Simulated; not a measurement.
# PY, r2SCAN +U: a self-consistent calculation at fixed positions

Program: an electronic-structure code (development build), plane waves with its own PAW datasets. The cell is a known structure type with other elements put in, at an estimated volume. It was generated, and needn't be a real material.

## Input

Lengths are in Å, energies in eV and positions fractional. Keys for the starting density, mixing and convergence are left out.

```yaml
crystal:
  lattice:
    - [0.0, 2.674162, 2.674162]
    - [2.674162, 0.0, 2.674162]
    - [2.674162, 2.674162, 0.0]
  atoms:
    - { symbol: P, position: [0.0, 0.0, 0.0] }
    - { symbol: "Y", position: [0.5, 0.5, 0.5] }
kpoints:
  mp_grid: { grid: [6, 6, 6], shift: [0.0, 0.0, 0.0] }
magnetization:
  spin_polarized: false
scf:
  occupations: { method: fermi_dirac, width: 0.0598 }
  lower_state_search: "off"
hamiltonian:
  pseudopotentials: { kind: paw }
  xc: r2scan
  hubbard:
    projectors: all-electron-ortho-atomic
    sites: [{ species: P, l: p, u_eff: 5.71 }]
basis:
  ecutwfc: 500
```

## Result

- Free energy: -4618.4456 eV per cell, -2309.2228 eV per atom (its zero depends on the PAW datasets)
- Energy extrapolated to zero smearing: -4618.4453 eV per cell
- Valence electrons: 16
- k-points at the start of the run: 16
- Spin: not polarised

Electrons near each atom are the smooth valence density's integral over a sphere (radii in Å: P 1.39, Y 1.40). The spheres may overlap, only waves up to 11 Å⁻¹ are summed, and the values aren't ionic charges.

| Atom | Electrons |
|---|---|
| P 1 | 5.04 |
| Y 2 | 9.04 |

Eigenvalues of the Hubbard occupation matrices (for one spin):

- P 1 3p: 0.70 0.70 0.70

Long-wave Fourier components of the smooth valence density, as the integral over the cell of the density times exp(-iG·r), in electrons:

| h k l | d, Å | Re | Im |
|---|---|---|---|
| 0 1 0 | 3.088 | -3.35 | 0.00 |
| 1 0 0 | 3.088 | -3.35 | 0.00 |
| 0 0 1 | 3.088 | -3.35 | 0.00 |
| 1 1 1 | 3.088 | -3.35 | 0.00 |
| 0 1 1 | 2.674 | 6.03 | 0.00 |
| 1 0 1 | 2.674 | 6.03 | 0.00 |
| 1 1 0 | 2.674 | 6.03 | 0.00 |
| 1 -1 0 | 1.891 | 2.65 | 0.00 |
| 0 1 -1 | 1.891 | 2.65 | 0.00 |
| 1 0 -1 | 1.891 | 2.65 | 0.00 |
| 1 1 2 | 1.891 | 2.65 | 0.00 |
| 1 2 1 | 1.891 | 2.65 | 0.00 |
| 2 1 1 | 1.891 | 2.65 | 0.00 |
| 0 2 1 | 1.613 | -1.84 | 0.00 |

This state isn't known to be the ground state.
